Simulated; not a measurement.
# Sb2Eu2Mn2F2, PBE: a self-consistent calculation at fixed positions

Program: an electronic-structure code (development build), plane waves with its own PAW datasets. The cell is strained, with displaced atoms. It was generated, and needn't be a real material.

## Input

Lengths are in Å, energies in eV and positions fractional. Keys for the starting density, mixing and convergence are left out.

```yaml
crystal:
  lattice:
    - [4.303688, -0.032553, -0.01643]
    - [-0.032553, 4.208885, 0.197726]
    - [-0.035951, 0.432663, 9.616324]
  atoms:
    - { symbol: Sb, position: [0.024439, 0.445955, 0.321089] }
    - { symbol: Sb, position: [0.513053, 0.977035, 0.685579] }
    - { symbol: Eu, position: [0.505955, 0.997237, 0.13757], spin: 7.0 }
    - { symbol: Eu, position: [0.006854, 0.488899, 0.859978], spin: 7.0 }
    - { symbol: Mn, position: [0.003658, 0.996196, 0.492998], spin: 4.5 }
    - { symbol: Mn, position: [0.505386, 0.501737, 0.498423], spin: 4.5 }
    - { symbol: F, position: [0.491468, 0.503733, 0.009266] }
    - { symbol: F, position: [0.978108, 0.049903, 0.997701] }
kpoints:
  mp_grid: { grid: [4, 4, 2], shift: [0.0, 0.0, 0.0] }
magnetization:
  spin_polarized: true
scf:
  occupations: { method: gaussian, width: 0.017 }
hamiltonian:
  pseudopotentials: { kind: paw }
  xc: pbe
basis:
  ecutwfc: 420
```

## Result

- Free energy: -39923.3394 eV per cell, -4990.4174 eV per atom (its zero depends on the PAW datasets)
- Energy extrapolated to zero smearing: -39923.3392 eV per cell
- Valence electrons: 108
- k-points at the start of the run: 20
- Spin: collinear
- Total spin moment of the cell: about 14.0 μB

Electrons near each atom are the smooth valence density's integral over a sphere (radii in Å: Sb 1.40, Eu 1.40, Mn 1.40, F 0.96). The spheres may overlap, only waves up to 11 Å⁻¹ are summed, and the values aren't ionic charges. The spin moments are the program's own, from other spheres that don't overlap.

| Atom | Electrons | Spin moment, μB |
|---|---|---|
| Sb 1 | 13.35 | -0.01 |
| Sb 2 | 13.26 | -0.02 |
| Eu 3 | 14.79 | 6.59 |
| Eu 4 | 14.84 | 6.46 |
| Mn 5 | 14.23 | -3.42 |
| Mn 6 | 14.10 | 3.73 |
| F 7 | 6.72 | -0.01 |
| F 8 | 6.74 | -0.01 |

Long-wave Fourier components of the smooth valence density, as its integral over the cell times exp(-iG·r), in electrons:

| h k l | d, Å | Re | Im |
|---|---|---|---|
| 0 0 1 | 9.585 | -6.43 | -0.67 |
| 0 0 2 | 4.793 | 17.8 | 1.40 |
| 1 0 0 | 4.303 | -0.14 | -0.22 |
| 0 1 0 | 4.195 | 0.25 | -4.11 |
| 0 1 1 | 3.980 | -3.85 | -0.61 |
| 1 0 -1 | 3.935 | 1.05 | 2.13 |
| 1 0 1 | 3.916 | -2.20 | -0.68 |
| 0 1 -1 | 3.720 | 3.77 | -2.49 |
| 0 1 2 | 3.311 | 3.61 | -33.3 |
| 1 0 -2 | 3.212 | -2.16 | -34.9 |
| 0 0 3 | 3.195 | -10.1 | -4.05 |
| 1 0 2 | 3.192 | 2.73 | 36.7 |
| 1 -1 0 | 3.026 | -4.99 | 10.1 |
| 0 1 -2 | 3.022 | -4.92 | 30.5 |

This state isn't known to be the ground state.
